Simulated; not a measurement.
# LaSi2Rb2, a composed functional: a self-consistent calculation at fixed positions

Program: an electronic-structure code (development build), plane waves with its own PAW datasets. The cell is a known structure type with other elements put in, at an estimated volume. It was generated, and needn't be a real material.

## Input

Lengths are in Å, energies in eV and positions fractional. Keys for the starting density, mixing and convergence are left out.

```yaml
crystal:
  lattice:
    - [0.0, 4.924614, 0.0]
    - [4.924614, 0.0, 0.0]
    - [2.462307, 2.462307, -6.177217]
  atoms:
    - { symbol: La, position: [0.0, 0.0, 0.0] }
    - { symbol: Si, position: [0.38, 0.38, 0.24] }
    - { symbol: Si, position: [0.62, 0.62, 0.76] }
    - { symbol: Rb, position: [0.75, 0.25, 0.5] }
    - { symbol: Rb, position: [0.25, 0.75, 0.5] }
kpoints:
  mp_grid: { grid: [4, 4, 3], shift: [0.5, 0.5, 0.5] }
magnetization:
  spin_polarized: false
scf:
  occupations: { method: fermi_dirac }
  lower_state_search: "off"
hamiltonian:
  pseudopotentials: { kind: paw }
  xc: { exchange: { rpw86: 0.16, b88: 0.84 }, correlation: lyp }
basis:
  ecutwfc: 420
```

## Result

- Free energy: -14118.4744 eV per cell, -2823.6949 eV per atom (its zero depends on the PAW datasets)
- Energy extrapolated to zero smearing: -14118.4023 eV per cell
- Valence electrons: 37
- k-points at the start of the run: 16
- Spin: not polarised

Electrons near each atom are the smooth valence density's integral over a sphere (radii in Å: La 1.40, Si 1.40, Rb 1.40). The spheres may overlap, only waves up to 11 Å⁻¹ are summed, and the values aren't ionic charges.

| Atom | Electrons |
|---|---|
| La 1 | 8.11 |
| Si 2 | 3.09 |
| Si 3 | 3.09 |
| Rb 4 | 7.65 |
| Rb 5 | 7.65 |

Long-wave Fourier components of the smooth valence density, as its integral over the cell times exp(-iG·r), in electrons:

| h k l | d, Å | Re | Im |
|---|---|---|---|
| 0 0 1 | 6.177 | -5.73 | 0.00 |
| 0 1 0 | 4.575 | 3.04 | 0.00 |
| 0 1 1 | 4.575 | 3.04 | 0.00 |
| 1 0 0 | 4.575 | 3.04 | 0.00 |
| 1 0 1 | 4.575 | 3.04 | 0.00 |
| 1 1 1 | 3.482 | -1.84 | 0.00 |
| 1 -1 0 | 3.482 | -1.84 | 0.00 |
| 0 1 2 | 3.159 | 6.12 | 0.00 |
| 0 1 -1 | 3.159 | 6.12 | 0.00 |
| 1 0 2 | 3.159 | 6.12 | 0.00 |
| 1 0 -1 | 3.159 | 6.12 | 0.00 |
| 0 0 2 | 3.089 | 10.4 | 0.00 |
| 1 1 0 | 3.033 | 12.6 | 0.00 |
| 1 1 2 | 3.033 | 12.6 | 0.00 |

This state isn't known to be the ground state.
